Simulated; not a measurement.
# LuKSe2, r2SCAN: a self-consistent calculation at fixed positions

Program: an electronic-structure code (development build), plane waves with its own PAW datasets. The cell is a known structure type with other elements put in, at an estimated volume. It was generated, and needn't be a real material.

## Input

Lengths are in Å, energies in eV and positions fractional. Keys for the starting density, mixing and convergence are left out.

```yaml
crystal:
  lattice:
    - [4.134571, 0.0, 0.0]
    - [-2.067286, 3.58065, 0.0]
    - [-2.067286, 1.19355, 7.632917]
  atoms:
    - { symbol: Lu, position: [0.5, 0.5, 0.5] }
    - { symbol: K, position: [0.0, 0.0, 0.0] }
    - { symbol: Se, position: [0.23369, 0.76631, 0.70107] }
    - { symbol: Se, position: [0.76631, 0.23369, 0.29893] }
kpoints:
  mp_grid: { grid: [5, 5, 3], shift: [0.5, 0.5, 0.5] }
magnetization:
  spin_polarized: false
scf:
  occupations: { method: fermi_dirac, width: 0.0782 }
  lower_state_search: "off"
hamiltonian:
  pseudopotentials: { kind: paw }
  xc: r2scan
basis:
  ecutwfc: 500
```

## Result

- Free energy: -27250.3921 eV per cell, -6812.5980 eV per atom (its zero depends on the PAW datasets)
- Energy extrapolated to zero smearing: -27250.3921 eV per cell
- Valence electrons: 66
- k-points at the start of the run: 24
- Spin: not polarised

Electrons near each atom are the smooth valence density's integral over a sphere (radii in Å: Lu 1.40, K 1.40, Se 1.40). The spheres may overlap, only waves up to 11 Å⁻¹ are summed, and the values aren't ionic charges.

| Atom | Electrons |
|---|---|
| Lu 1 | 22.74 |
| K 2 | 7.84 |
| Se 3 | 15.16 |
| Se 4 | 15.16 |

Long-wave Fourier components of the smooth valence density, as its integral over the cell times exp(-iG·r), in electrons:

| h k l | d, Å | Re | Im |
|---|---|---|---|
| 0 0 1 | 7.633 | -24.3 | 0.00 |
| 0 0 2 | 3.817 | 4.75 | 0.00 |
| 1 -1 -1 | 3.538 | -10.4 | 0.00 |
| 0 1 0 | 3.538 | -10.4 | 0.00 |
| 1 0 0 | 3.538 | -10.4 | 0.00 |
| 0 1 1 | 3.417 | 0.71 | 0.00 |
| 1 0 -1 | 3.417 | 0.71 | 0.00 |
| 1 -1 0 | 3.417 | 0.71 | 0.00 |
| 0 1 -1 | 3.036 | 42.6 | 0.00 |
| 1 -1 -2 | 3.036 | 42.6 | 0.00 |
| 1 0 1 | 3.036 | 42.6 | 0.00 |
| 0 1 2 | 2.821 | -1.48 | 0.00 |
| 1 0 -2 | 2.821 | -1.48 | 0.00 |
| 1 -1 1 | 2.821 | -1.48 | 0.00 |

This state isn't known to be the ground state.
